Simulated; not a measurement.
# Ag2Sb2P2, r2SCAN with spin-orbit coupling: a self-consistent calculation at fixed positions

Program: an electronic-structure code (development build), plane waves with its own PAW datasets. The cell is a known structure type with other elements put in, then strained and with its atoms displaced. It was generated, and needn't be a real material.

## Input

Lengths are in Å, energies in eV and positions fractional. Keys for the starting density, mixing and convergence are left out.

```yaml
crystal:
  lattice:
    - [2.218693, 3.883405, 0.09786]
    - [-2.298507, 3.929486, -0.00668]
    - [0.187304, 0.094319, 7.554303]
  atoms:
    - { symbol: Ag, position: [0.990454, 0.014766, 0.996832] }
    - { symbol: Ag, position: [0.987846, 0.002935, 0.502928] }
    - { symbol: Sb, position: [0.330996, 0.344845, 0.758591] }
    - { symbol: Sb, position: [0.645347, 0.680964, 0.25629] }
    - { symbol: P, position: [0.345104, 0.329274, 0.254674] }
    - { symbol: P, position: [0.663916, 0.655547, 0.764537] }
kpoints:
  mp_grid: { grid: [5, 5, 3], shift: [0.0, 0.0, 0.5] }
magnetization:
  noncollinear: true
  spin_orbit: true
scf:
  occupations: { method: fermi_dirac }
hamiltonian:
  pseudopotentials: { kind: paw_fr }
  xc: r2scan
basis:
  ecutwfc: 500
```

## Result

- Free energy: -29683.0459 eV per cell, -4947.1743 eV per atom (its zero depends on the PAW datasets)
- Energy extrapolated to zero smearing: -29682.9798 eV per cell
- Valence electrons: 78
- k-points at the start of the run: 38
- Spin: spinor wavefunctions, with every site's spin moment under 0.01 μB

Electrons near each atom are the smooth valence density's integral over a sphere (radii in Å: Ag 1.40, Sb 1.40, P 1.39). The spheres may overlap, only waves up to 11 Å⁻¹ are summed, and the values aren't ionic charges.

| Atom | Electrons |
|---|---|
| Ag 1 | 17.91 |
| Ag 2 | 17.89 |
| Sb 3 | 13.11 |
| Sb 4 | 13.10 |
| P 5 | 4.39 |
| P 6 | 4.40 |

Long-wave Fourier components of the smooth valence density, as its integral over the cell times exp(-iG·r), in electrons:

| h k l | d, Å | Re | Im |
|---|---|---|---|
| 0 0 1 | 7.546 | 0.46 | 0.65 |
| 0 1 0 | 3.944 | 16.1 | -0.93 |
| 1 1 0 | 3.905 | 17.3 | 0.39 |
| 1 0 0 | 3.872 | 14.7 | 1.22 |
| 0 0 2 | 3.773 | 3.25 | 2.61 |
| 0 1 -1 | 3.538 | -13.6 | -0.54 |
| 1 0 1 | 3.522 | 12.5 | 1.13 |
| 1 1 1 | 3.504 | -13.6 | 0.05 |
| 0 1 1 | 3.454 | 12.9 | -2.64 |
| 1 1 -1 | 3.433 | 13.2 | -1.42 |
| 1 0 -1 | 3.372 | -12.4 | -2.59 |
| 1 0 2 | 2.778 | 34.5 | 1.28 |
| 0 1 -2 | 2.768 | 33.2 | -0.99 |
| 1 1 2 | 2.748 | 32.2 | -0.52 |

This state isn't known to be the ground state.
